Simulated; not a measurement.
# PtSn2, PBE: a self-consistent calculation at fixed positions

Program: an electronic-structure code (development build), plane waves with its own PAW datasets. The cell is strained, with displaced atoms. It was generated, and needn't be a real material.

## Input

Lengths are in Å, energies in eV and positions fractional. Keys for the starting density, mixing and convergence are left out.

```yaml
crystal:
  lattice:
    - [0.000353, 3.204322, 3.197046]
    - [3.174576, 0.000124, 3.197274]
    - [3.208928, 3.238903, -0.034228]
  atoms:
    - { symbol: Pt, position: [0.986156, 0.017388, 0.000669] }
    - { symbol: Sn, position: [0.309197, 0.221241, 0.237079] }
    - { symbol: Sn, position: [0.747475, 0.733396, 0.791128] }
kpoints:
  mp_grid: { grid: [5, 5, 5], shift: [0.5, 0.0, 0.0] }
magnetization:
  spin_polarized: false
scf:
  occupations: { method: fermi_dirac }
  lower_state_search: "off"
hamiltonian:
  pseudopotentials: { kind: paw }
  xc: pbe
basis:
  ecutwfc: 420
```

## Result

- Free energy: -24572.2511 eV per cell, -8190.7504 eV per atom (its zero depends on the PAW datasets)
- Energy extrapolated to zero smearing: -24572.2371 eV per cell
- Valence electrons: 46
- k-points at the start of the run: 63
- Spin: not polarised

Electrons near each atom are the smooth valence density's integral over a sphere (radii in Å: Pt 1.40, Sn 1.40). The spheres may overlap, only waves up to 11 Å⁻¹ are summed, and the values aren't ionic charges.

| Atom | Electrons |
|---|---|
| Pt 1 | 17.21 |
| Sn 2 | 12.37 |
| Sn 3 | 12.35 |

Long-wave Fourier components of the smooth valence density, as its integral over the cell times exp(-iG·r), in electrons:

| h k l | d, Å | Re | Im |
|---|---|---|---|
| 0 0 1 | 3.745 | 16.2 | -0.34 |
| 1 1 1 | 3.692 | 12.6 | -0.29 |
| 1 0 0 | 3.692 | 9.22 | 1.79 |
| 0 1 0 | 3.692 | 13.5 | -1.32 |
| 1 0 1 | 3.221 | -5.12 | 5.50 |
| 1 1 0 | 3.214 | -5.46 | 0.35 |
| 0 1 1 | 3.191 | -5.34 | -2.21 |
| 0 1 -1 | 2.287 | 19.7 | 1.98 |
| 1 1 2 | 2.279 | 19.6 | -2.79 |
| 1 0 -1 | 2.277 | 19.2 | -0.29 |
| 2 1 1 | 2.263 | 19.1 | -3.06 |
| 1 -1 0 | 2.255 | 18.7 | -2.19 |
| 1 2 1 | 2.253 | 19.7 | -0.82 |
| 1 0 2 | 1.954 | 4.58 | 1.05 |

This state isn't known to be the ground state.
